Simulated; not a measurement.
# Ge2LaRh2, PBE: a self-consistent calculation at fixed positions

Program: an electronic-structure code (development build), plane waves with its own PAW datasets. The cell is a known structure type with other elements put in, at an estimated volume. It was generated, and needn't be a real material.

## Input

Lengths are in Å, energies in eV and positions fractional. Keys for the starting density, mixing and convergence are left out.

```yaml
crystal:
  lattice:
    - [0.0, 4.253232, 0.0]
    - [4.253232, 0.0, 0.0]
    - [2.126616, 2.126616, -5.048577]
  atoms:
    - { symbol: Ge, position: [0.375, 0.375, 0.25] }
    - { symbol: Ge, position: [0.625, 0.625, 0.75] }
    - { symbol: La, position: [0.0, 0.0, 0.0] }
    - { symbol: Rh, position: [0.75, 0.25, 0.5] }
    - { symbol: Rh, position: [0.25, 0.75, 0.5] }
kpoints:
  mp_grid: { grid: [5, 5, 4], shift: [0.5, 0.5, 0.0] }
magnetization:
  spin_polarized: false
scf:
  occupations: { method: gaussian, width: 0.1193 }
  lower_state_search: "off"
hamiltonian:
  pseudopotentials: { kind: paw }
  xc: pbe
basis:
  ecutwfc: 420
```

## Result

- Free energy: -27650.1974 eV per cell, -5530.0395 eV per atom (its zero depends on the PAW datasets)
- Energy extrapolated to zero smearing: -27650.1807 eV per cell
- Valence electrons: 73
- k-points at the start of the run: 33
- Spin: not polarised

Electrons near each atom are the smooth valence density's integral over a sphere (radii in Å: Ge 1.40, La 1.40, Rh 1.40). The spheres may overlap, only waves up to 11 Å⁻¹ are summed, and the values aren't ionic charges.

| Atom | Electrons |
|---|---|
| Ge 1 | 13.43 |
| Ge 2 | 13.43 |
| La 3 | 8.25 |
| Rh 4 | 16.43 |
| Rh 5 | 16.43 |

Long-wave Fourier components of the smooth valence density, as its integral over the cell times exp(-iG·r), in electrons:

| h k l | d, Å | Re | Im |
|---|---|---|---|
| 0 0 1 | 5.049 | -21.2 | 0.00 |
| 0 1 0 | 3.920 | -9.76 | 0.00 |
| 0 1 1 | 3.920 | -9.76 | 0.00 |
| 1 0 0 | 3.920 | -9.76 | 0.00 |
| 1 0 1 | 3.920 | -9.76 | 0.00 |
| 1 1 1 | 3.007 | 1.82 | 0.00 |
| 1 -1 0 | 3.007 | 1.81 | 0.00 |
| 0 1 2 | 2.639 | 15.7 | 0.00 |
| 0 1 -1 | 2.639 | 15.7 | 0.00 |
| 1 0 2 | 2.639 | 15.7 | 0.00 |
| 1 0 -1 | 2.639 | 15.7 | 0.00 |
| 1 1 0 | 2.584 | 21.5 | 0.00 |
| 1 1 2 | 2.584 | 21.5 | 0.00 |
| 1 -1 1 | 2.584 | 21.5 | 0.00 |

This state isn't known to be the ground state.
